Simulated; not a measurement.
# CuF2H2, a composed functional: a self-consistent calculation at fixed positions

Program: an electronic-structure code (development build), plane waves with its own PAW datasets. The cell is a known structure type with other elements put in, at an estimated volume. It was generated, and needn't be a real material.

## Input

Lengths are in Å, energies in eV and positions fractional. Keys for the starting density, mixing and convergence are left out.

```yaml
crystal:
  lattice:
    - [3.2069141, 0.0, 0.0]
    - [-1.60345755, 2.77726957, 0.0]
    - [0.0, 0.0, 4.83331398]
  atoms:
    - { symbol: Cu, position: [0.0, 0.0, 0.0], spin: 1.0 }
    - { symbol: F, position: [0.3333, 0.6667, 0.7806] }
    - { symbol: F, position: [0.6667, 0.3333, 0.2194] }
    - { symbol: H, position: [0.3569, 0.6431, 0.5805] }
    - { symbol: H, position: [0.6431, 0.3569, 0.4195] }
kpoints:
  mp_grid: { grid: [4, 4, 2], shift: [0, 0, 0] }
magnetization:
  spin_polarized: true
scf:
  occupations: { method: cold, width: 0.017 }
hamiltonian:
  pseudopotentials: { kind: paw }
  xc: { exchange: pbe, correlation: pbe, exx: { coeff: 0.157 } }
basis:
  ecutwfc: 420
```

## Result

The hybrid ran on the mesh above. Its free energy and density were then corrected to a 6×6×4 mesh, by adding the change that a PBE run showed between the two meshes.

- Free energy: -8268.7655 eV per cell, -1653.7531 eV per atom (its zero depends on the PAW datasets)
- Valence electrons: 35
- k-points at the start of the run: 14
- Spin: collinear, with every site's spin moment under 0.01 μB

Electrons near each atom are the smooth valence density's integral over a sphere (radii in Å: Cu 1.40, F 0.96, H 0.66). The spheres may overlap, only waves up to 11 Å⁻¹ are summed, and the values aren't ionic charges.

| Atom | Electrons |
|---|---|
| Cu 1 | 18.54 |
| F 2 | 6.88 |
| F 3 | 6.88 |
| H 4 | 1.00 |
| H 5 | 1.00 |

Long-wave Fourier components of the smooth valence density, as its integral over the cell times exp(-iG·r), in electrons:

| h k l | d, Å | Re | Im |
|---|---|---|---|
| 0 0 1 | 4.833 | 18.1 | 0.00 |
| 1 -1 0 | 2.777 | 8.84 | 0.00 |
| 0 1 0 | 2.777 | 8.46 | 0.00 |
| 1 0 0 | 2.777 | 8.46 | 0.00 |
| 0 0 2 | 2.417 | 4.73 | 0.00 |
| 1 -1 1 | 2.408 | 4.04 | 0.00 |
| 1 -1 -1 | 2.408 | 20.8 | 0.00 |
| 0 1 1 | 2.408 | 4.36 | 0.00 |
| 0 1 -1 | 2.408 | 21.0 | 0.00 |
| 1 0 1 | 2.408 | 21.0 | 0.00 |
| 1 0 -1 | 2.408 | 4.36 | 0.00 |
| 1 -1 2 | 1.823 | 12.2 | 0.00 |
| 1 -1 -2 | 1.823 | 15.9 | 0.00 |
| 0 1 2 | 1.823 | 12.0 | 0.00 |

This state isn't known to be the ground state.
